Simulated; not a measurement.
# FeMo3C4, a composed functional: a self-consistent calculation at fixed positions

Program: an electronic-structure code (development build), plane waves with its own PAW datasets. The cell is a known structure type with other elements put in, then strained and with its atoms displaced. It was generated, and needn't be a real material.

## Input

Lengths are in Å, energies in eV and positions fractional. Keys for the starting density, mixing and convergence are left out.

```yaml
crystal:
  lattice:
    - [0.071977, 4.161618, 0.131679]
    - [3.445955, 0.055339, 0.03953]
    - [1.688001, 1.92673, -5.771345]
  atoms:
    - { symbol: Fe, position: [0.994664, 0.506246, 0.993514] }
    - { symbol: Mo, position: [0.496648, 0.001177, 0.987464] }
    - { symbol: Mo, position: [0.788135, 0.800851, 0.399361] }
    - { symbol: Mo, position: [0.170255, 0.190981, 0.642057] }
    - { symbol: C, position: [0.457241, 0.621069, 0.762939] }
    - { symbol: C, position: [0.814387, 0.600997, 0.746952] }
    - { symbol: C, position: [0.505417, 0.373484, 0.255239] }
    - { symbol: C, position: [0.233887, 0.445981, 0.216534] }
kpoints:
  mp_grid: { grid: [5, 5, 3], shift: [0.5, 0.5, 0.5] }
magnetization:
  spin_polarized: false
scf:
  occupations: { method: fermi_dirac }
  lower_state_search: "off"
hamiltonian:
  pseudopotentials: { kind: paw }
  xc:
    exchange: { pbe: { weight: 1.0, kappa: 0.464, mu: 0.1117 } }
    correlation: { pbe: { weight: 1.0, beta: 0.0783 } }
basis:
  ecutwfc: 420
```

## Result

- Free energy: -20034.3058 eV per cell, -2504.2882 eV per atom (its zero depends on the PAW datasets)
- Energy extrapolated to zero smearing: -20034.2169 eV per cell
- Valence electrons: 74
- k-points at the start of the run: 38
- Spin: not polarised

Electrons near each atom are the smooth valence density's integral over a sphere (radii in Å: Fe 1.40, Mo 1.40, C 1.06). The spheres may overlap, only waves up to 11 Å⁻¹ are summed, and the values aren't ionic charges.

| Atom | Electrons |
|---|---|
| Fe 1 | 16.87 |
| Mo 2 | 12.97 |
| Mo 3 | 12.65 |
| Mo 4 | 12.81 |
| C 5 | 4.22 |
| C 6 | 4.34 |
| C 7 | 4.50 |
| C 8 | 4.60 |

Long-wave Fourier components of the smooth valence density, as its integral over the cell times exp(-iG·r), in electrons:

| h k l | d, Å | Re | Im |
|---|---|---|---|
| 0 0 1 | 5.847 | 10.2 | 3.81 |
| 1 0 0 | 3.993 | 6.10 | 0.24 |
| 1 0 1 | 3.840 | 6.10 | 0.25 |
| 0 1 0 | 3.323 | -5.92 | 1.15 |
| 0 1 1 | 3.284 | -3.19 | 0.13 |
| 1 0 -1 | 2.935 | -5.69 | -4.57 |
| 0 0 2 | 2.924 | 10.6 | 1.45 |
| 1 0 2 | 2.758 | -6.25 | 1.57 |
| 1 1 1 | 2.694 | 1.25 | -0.98 |
| 1 -1 0 | 2.610 | -0.81 | 0.67 |
| 0 1 -1 | 2.610 | -11.4 | -1.82 |
| 0 1 2 | 2.553 | -9.91 | 3.37 |
| 1 1 0 | 2.502 | -25.0 | -0.32 |
| 1 -1 -1 | 2.404 | -24.1 | -1.03 |

This state isn't known to be the ground state.
